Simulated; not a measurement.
# Ga2Na2P4K4, PBE: a self-consistent calculation at fixed positions

Program: an electronic-structure code (development build), plane waves with its own PAW datasets. The cell is a slab in vacuum. It was generated, and needn't be a real material.

## Input

Lengths are in Å, energies in eV and positions fractional. Keys for the starting density, mixing and convergence are left out.

```yaml
crystal:
  lattice:
    - [8.724999, 0.0, 0.0]
    - [-3.592894, -7.8085, 0.0]
    - [0.0, 0.0, 19.70141208]
  atoms:
    - { symbol: Ga, position: [0.387209, 0.391575, 0.43401349] }
    - { symbol: Ga, position: [0.156392, 0.163612, 0.55780803] }
    - { symbol: Na, position: [0.87879, 0.88426, 0.44422604] }
    - { symbol: Na, position: [0.652841, 0.661974, 0.56061006] }
    - { symbol: P, position: [0.693107, 0.515895, 0.43144116] }
    - { symbol: P, position: [0.837177, 0.028565, 0.56855884] }
    - { symbol: P, position: [0.285883, 0.478193, 0.54350036] }
    - { symbol: P, position: [0.255449, 0.064087, 0.44646282] }
    - { symbol: K, position: [0.950299, 0.302121, 0.43638104] }
    - { symbol: K, position: [0.574241, 0.234925, 0.55980197] }
    - { symbol: K, position: [0.077131, 0.729678, 0.55366517] }
    - { symbol: K, position: [0.459496, 0.819249, 0.44258979] }
kpoints:
  mp_grid: { grid: [3, 3, 1], shift: [0.5, 0.5, 0.0] }
magnetization:
  spin_polarized: false
scf:
  occupations: { method: fermi_dirac }
  lower_state_search: "off"
hamiltonian:
  pseudopotentials: { kind: paw }
  xc: pbe
efield:
  axis: 3
  dipole_correction: true
basis:
  ecutwfc: 420
```

## Result

- Free energy: -19713.7922 eV per cell, -1642.8160 eV per atom (its zero depends on the PAW datasets)
- Energy extrapolated to zero smearing: -19713.6933 eV per cell
- Valence electrons: 100
- k-points at the start of the run: 5
- Spin: not polarised

Electrons near each atom are the smooth valence density's integral over a sphere (radii in Å: Ga 1.40, Na 1.40, P 1.39, K 1.40). The spheres may overlap, only waves up to 11 Å⁻¹ are summed, and the values aren't ionic charges.

| Atom | Electrons |
|---|---|
| Ga 1 | 11.88 |
| Ga 2 | 11.85 |
| Na 3 | 8.31 |
| Na 4 | 8.30 |
| P 5 | 4.24 |
| P 6 | 4.22 |
| P 7 | 4.32 |
| P 8 | 4.26 |
| K 9 | 7.82 |
| K 10 | 7.83 |
| K 11 | 7.81 |
| K 12 | 7.82 |

Long-wave Fourier components of the smooth valence density, as its integral over the cell times exp(-iG·r), in electrons:

| h k l | d, Å | Re | Im |
|---|---|---|---|
| 0 0 1 | 19.701 | -91.6 | -1.05 |
| 0 0 2 | 9.851 | 69.0 | 1.60 |
| 1 0 0 | 7.926 | -1.77 | -5.73 |
| 0 1 0 | 7.809 | -1.11 | -8.47 |
| 1 0 1 | 7.353 | 1.32 | 8.82 |
| 1 0 -1 | 7.353 | 1.62 | 2.41 |
| 1 -1 0 | 7.291 | 29.3 | 1.09 |
| 0 1 1 | 7.259 | 0.79 | 10.8 |
| 0 1 -1 | 7.259 | 0.91 | 4.15 |
| 1 -1 1 | 6.838 | -24.2 | -1.03 |
| 1 -1 -1 | 6.838 | -29.4 | -0.92 |
| 0 0 3 | 6.567 | -38.2 | -1.36 |
| 1 0 2 | 6.175 | -0.58 | -10.7 |
| 1 0 -2 | 6.175 | -0.72 | 0.37 |

This state isn't known to be the ground state.
